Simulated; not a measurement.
# TiCs2Cl6, r2SCAN: a self-consistent calculation at fixed positions

Program: an electronic-structure code (development build), plane waves with its own PAW datasets. The cell is a known structure type with other elements put in, at an estimated volume. It was generated, and needn't be a real material.

## Input

Lengths are in Å, energies in eV and positions fractional. Keys for the starting density, mixing and convergence are left out.

```yaml
crystal:
  lattice:
    - [0.0, 5.168445, 5.168445]
    - [5.168445, 0.0, 5.168445]
    - [5.168445, 5.168445, 0.0]
  atoms:
    - { symbol: Ti, position: [0.0, 0.0, 0.0] }
    - { symbol: Cs, position: [0.25, 0.25, 0.25] }
    - { symbol: Cs, position: [0.75, 0.75, 0.75] }
    - { symbol: Cl, position: [0.765, 0.235, 0.235] }
    - { symbol: Cl, position: [0.235, 0.765, 0.235] }
    - { symbol: Cl, position: [0.235, 0.765, 0.765] }
    - { symbol: Cl, position: [0.765, 0.235, 0.765] }
    - { symbol: Cl, position: [0.235, 0.235, 0.765] }
    - { symbol: Cl, position: [0.765, 0.765, 0.235] }
kpoints:
  mp_grid: { grid: [3, 3, 3], shift: [0.0, 0.0, 0.0] }
magnetization:
  spin_polarized: true
  magnetic_field: -72.79
scf:
  occupations: { method: fermi_dirac, width: 0.0329 }
hamiltonian:
  pseudopotentials: { kind: paw }
  xc: r2scan
basis:
  ecutwfc: 500
```

## Result

- Free energy: -20396.5725 eV per cell, -2266.2858 eV per atom (its zero depends on the PAW datasets)
- Energy extrapolated to zero smearing: -20396.5725 eV per cell
- Valence electrons: 72
- k-points at the start of the run: 4
- Spin: collinear, with every site's spin moment under 0.01 μB

Electrons near each atom are the smooth valence density's integral over a sphere (radii in Å: Ti 1.40, Cs 1.40, Cl 1.28). The spheres may overlap, only waves up to 11 Å⁻¹ are summed, and the values aren't ionic charges.

| Atom | Electrons |
|---|---|
| Ti 1 | 10.69 |
| Cs 2 | 6.68 |
| Cs 3 | 6.68 |
| Cl 4 | 6.21 |
| Cl 5 | 6.21 |
| Cl 6 | 6.21 |
| Cl 7 | 6.21 |
| Cl 8 | 6.21 |
| Cl 9 | 6.21 |

Long-wave Fourier components of the smooth valence density, as its integral over the cell times exp(-iG·r), in electrons:

| h k l | d, Å | Re | Im |
|---|---|---|---|
| 0 0 1 | 5.968 | 13.4 | 0.00 |
| 0 1 0 | 5.968 | 13.4 | 0.00 |
| 1 0 0 | 5.968 | 13.4 | 0.00 |
| 1 1 1 | 5.968 | 13.4 | 0.00 |
| 0 1 1 | 5.168 | 9.13 | 0.00 |
| 1 0 1 | 5.168 | 9.13 | 0.00 |
| 1 1 0 | 5.168 | 9.13 | 0.00 |
| 0 1 -1 | 3.655 | 7.80 | 0.00 |
| 1 0 -1 | 3.655 | 7.80 | 0.00 |
| 1 1 2 | 3.655 | 7.80 | 0.00 |
| 1 2 1 | 3.655 | 7.80 | 0.00 |
| 1 -1 0 | 3.655 | 7.80 | 0.00 |
| 2 1 1 | 3.655 | 7.80 | 0.00 |
| 0 1 2 | 3.117 | 6.55 | 0.00 |

This state isn't known to be the ground state.
